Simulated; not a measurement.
# Br4RbI2Pd, PBE: a self-consistent calculation at fixed positions

Program: an electronic-structure code (development build), plane waves with its own PAW datasets. The cell is a crystal's, with a point defect. It was generated, and needn't be a real material.

## Input

Lengths are in Å, energies in eV and positions fractional. Keys for the starting density, mixing and convergence are left out.

```yaml
crystal:
  lattice:
    - [-3.993411, 4.242678, 4.630948]
    - [4.227831, -3.933155, 4.560948]
    - [4.058373, 3.998118, -4.342453]
  atoms:
    - { symbol: Br, position: [0.218983, 0.214038, 0.430147] }
    - { symbol: Br, position: [0.219474, 0.778886, 0.019547] }
    - { symbol: Br, position: [0.797716, 0.804896, 0.614305] }
    - { symbol: Br, position: [0.813791, 0.205566, 0.012985] }
    - { symbol: Rb, position: [0.247041, 0.741445, 0.501113] }
    - { symbol: I, position: [0.369215, 0.342689, 0.019] }
    - { symbol: I, position: [0.65094, 0.646643, 0.009777] }
    - { symbol: Pd, position: [0.982487, 0.993023, 0.999174] }
kpoints:
  mp_grid: { grid: [3, 3, 3], shift: [0.0, 0.0, 0.0] }
magnetization:
  spin_polarized: false
scf:
  occupations: { method: fermi_dirac }
  lower_state_search: "off"
hamiltonian:
  pseudopotentials: { kind: paw }
  xc: pbe
basis:
  ecutwfc: 420
```

## Result

- Free energy: -36402.4334 eV per cell, -4550.3042 eV per atom (its zero depends on the PAW datasets)
- Energy extrapolated to zero smearing: -36402.3255 eV per cell
- Valence electrons: 89
- k-points at the start of the run: 14
- Spin: not polarised

Electrons near each atom are the smooth valence density's integral over a sphere (radii in Å: Br 1.40, Rb 1.40, I 1.40, Pd 1.40). The spheres may overlap, only waves up to 11 Å⁻¹ are summed, and the values aren't ionic charges.

| Atom | Electrons |
|---|---|
| Br 1 | 6.01 |
| Br 2 | 6.00 |
| Br 3 | 6.17 |
| Br 4 | 6.21 |
| Rb 5 | 7.43 |
| I 6 | 14.97 |
| I 7 | 14.98 |
| Pd 8 | 17.50 |

Long-wave Fourier components of the smooth valence density, as its integral over the cell times exp(-iG·r), in electrons:

| h k l | d, Å | Re | Im |
|---|---|---|---|
| 1 0 0 | 6.340 | 3.59 | -4.73 |
| 0 1 0 | 6.306 | 4.46 | 7.16 |
| 1 0 -1 | 5.993 | 5.02 | 8.41 |
| 0 1 -1 | 5.925 | 5.81 | -7.56 |
| 0 0 1 | 5.873 | 39.4 | -2.32 |
| 1 -1 0 | 5.797 | 38.9 | 0.05 |
| 1 1 -1 | 4.583 | 19.7 | 1.93 |
| 1 -1 -1 | 4.139 | 30.0 | -0.14 |
| 1 -1 1 | 4.113 | 29.1 | -0.95 |
| 1 1 0 | 3.772 | 13.3 | 2.97 |
| 2 0 -1 | 3.617 | 14.0 | 4.13 |
| 0 2 -1 | 3.574 | 10.6 | -0.85 |
| 0 1 1 | 3.540 | -4.27 | -2.53 |
| 1 0 1 | 3.538 | -5.41 | 9.42 |

This state isn't known to be the ground state.
